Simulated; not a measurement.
# Gd2Zn2Si2, PBE0: a self-consistent calculation at fixed positions

Program: an electronic-structure code (development build), plane waves with its own PAW datasets. The cell is a known structure type with other elements put in, then strained and with its atoms displaced. It was generated, and needn't be a real material.

## Input

Lengths are in Å, energies in eV and positions fractional. Keys for the starting density, mixing and convergence are left out.

```yaml
crystal:
  lattice:
    - [3.991632, -0.016375, 0.005428]
    - [-0.016375, 3.948929, -0.009634]
    - [0.009677, -0.017176, 7.094811]
  atoms:
    - { symbol: Gd, position: [0.236722, 0.251599, 0.644764], spin: 7.0 }
    - { symbol: Gd, position: [0.754923, 0.754627, 0.338686], spin: 7.0 }
    - { symbol: Zn, position: [0.748487, 0.247146, 0.021183] }
    - { symbol: Zn, position: [0.252614, 0.763947, 0.990476] }
    - { symbol: Si, position: [0.22392, 0.277752, 0.21861] }
    - { symbol: Si, position: [0.742529, 0.748956, 0.772168] }
kpoints:
  mp_grid: { grid: [3, 3, 2], shift: [0, 0, 0] }
magnetization:
  spin_polarized: true
scf:
  occupations: { method: fermi_dirac }
hamiltonian:
  pseudopotentials: { kind: paw }
  xc: pbe0
basis:
  ecutwfc: 420
```

## Result

The hybrid ran on the mesh above. Its free energy and density were then corrected to a 5×5×3 mesh, by adding the change that a PBE run showed between the two meshes.

- Free energy: -26580.5437 eV per cell, -4430.0906 eV per atom (its zero depends on the PAW datasets)
- Valence electrons: 68
- k-points at the start of the run: 10
- Spin: collinear
- Total spin moment of the cell: about 15.2 μB

Electrons near each atom are the smooth valence density's integral over a sphere (radii in Å: Gd 1.40, Zn 1.40, Si 1.40). The spheres may overlap, only waves up to 11 Å⁻¹ are summed, and the values aren't ionic charges. The spin moments are the program's own, from other spheres that don't overlap.

| Atom | Electrons | Spin moment, μB |
|---|---|---|
| Gd 1 | 15.75 | 7.23 |
| Gd 2 | 15.79 | 7.19 |
| Zn 3 | 11.54 | 0.00 |
| Zn 4 | 11.51 | 0.00 |
| Si 5 | 3.61 | -0.06 |
| Si 6 | 3.48 | -0.07 |

Long-wave Fourier components of the smooth valence density, as its integral over the cell times exp(-iG·r), in electrons:

| h k l | d, Å | Re | Im |
|---|---|---|---|
| 0 0 1 | 7.095 | 4.93 | -1.73 |
| 1 0 0 | 3.991 | 1.46 | 0.07 |
| 0 1 0 | 3.949 | 0.88 | -0.01 |
| 0 0 2 | 3.547 | 6.62 | -2.36 |
| 1 0 1 | 3.483 | 16.7 | 0.94 |
| 1 0 -1 | 3.475 | -18.7 | 0.70 |
| 0 1 -1 | 3.458 | -13.4 | 1.02 |
| 0 1 1 | 3.443 | 15.0 | 0.86 |
| 1 -1 0 | 2.819 | 4.84 | 0.75 |
| 1 1 0 | 2.796 | -4.82 | -0.79 |
| 1 0 2 | 2.655 | -15.2 | -2.60 |
| 1 0 -2 | 2.648 | 14.0 | -1.51 |
| 0 1 -2 | 2.645 | 21.5 | -2.05 |
| 0 1 2 | 2.633 | -19.7 | -1.21 |

This state isn't known to be the ground state.
